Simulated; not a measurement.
# Au4Ti4, PBE: a self-consistent calculation at fixed positions

Program: an electronic-structure code (development build), plane waves with its own PAW datasets. The cell is strained, with displaced atoms. It was generated, and needn't be a real material.

## Input

Lengths are in Å, energies in eV and positions fractional. Keys for the starting density, mixing and convergence are left out.

```yaml
crystal:
  lattice:
    - [6.421993, 3.198661, -0.014315]
    - [-0.005383, 6.408089, -0.003872]
    - [-0.00619, -0.001936, 3.207023]
  atoms:
    - { symbol: Au, position: [0.001392, 0.996767, 0.010707] }
    - { symbol: Au, position: [0.984159, 0.480823, 0.030889] }
    - { symbol: Au, position: [0.501247, 0.246951, 0.003644] }
    - { symbol: Au, position: [0.51049, 0.727356, 0.01039] }
    - { symbol: Ti, position: [0.224052, 0.13015, 0.512027] }
    - { symbol: Ti, position: [0.251765, 0.61915, 0.456451] }
    - { symbol: Ti, position: [0.763991, 0.362549, 0.518458] }
    - { symbol: Ti, position: [0.739767, 0.899149, 0.516364] }
kpoints:
  mp_grid: { grid: [3, 3, 6], shift: [0.0, 0.0, 0.5] }
magnetization:
  spin_polarized: false
scf:
  occupations: { method: fermi_dirac }
  lower_state_search: "off"
hamiltonian:
  pseudopotentials: { kind: paw }
  xc: pbe
basis:
  ecutwfc: 420
```

## Result

- Free energy: -62598.0527 eV per cell, -7824.7566 eV per atom (its zero depends on the PAW datasets)
- Energy extrapolated to zero smearing: -62597.8485 eV per cell
- Valence electrons: 124
- k-points at the start of the run: 27
- Spin: not polarised

Electrons near each atom are the smooth valence density's integral over a sphere (radii in Å: Au 1.40, Ti 1.40). The spheres may overlap, only waves up to 11 Å⁻¹ are summed, and the values aren't ionic charges.

| Atom | Electrons |
|---|---|
| Au 1 | 18.14 |
| Au 2 | 18.11 |
| Au 3 | 18.07 |
| Au 4 | 18.02 |
| Ti 5 | 10.94 |
| Ti 6 | 10.86 |
| Ti 7 | 11.08 |
| Ti 8 | 10.90 |

Long-wave Fourier components of the smooth valence density, as its integral over the cell times exp(-iG·r), in electrons:

| h k l | d, Å | Re | Im |
|---|---|---|---|
| 1 0 0 | 6.425 | 1.78 | 2.87 |
| 0 1 0 | 5.738 | -0.81 | -4.04 |
| 1 1 0 | 5.731 | 2.87 | -3.54 |
| 1 -1 0 | 3.564 | 1.42 | 3.32 |
| 2 1 0 | 3.558 | -0.37 | -6.48 |
| 2 0 0 | 3.212 | 19.2 | -1.54 |
| 0 0 1 | 3.207 | 19.0 | -4.16 |
| 1 2 0 | 3.204 | 18.1 | 7.72 |
| 1 0 -1 | 2.874 | 1.15 | 3.34 |
| 0 2 0 | 2.869 | 1.15 | -0.81 |
| 2 2 0 | 2.865 | -4.50 | 2.93 |
| 1 0 1 | 2.865 | -4.13 | -0.25 |
| 1 1 -1 | 2.802 | -0.50 | -1.65 |
| 0 1 1 | 2.800 | 0.07 | 3.72 |

This state isn't known to be the ground state.
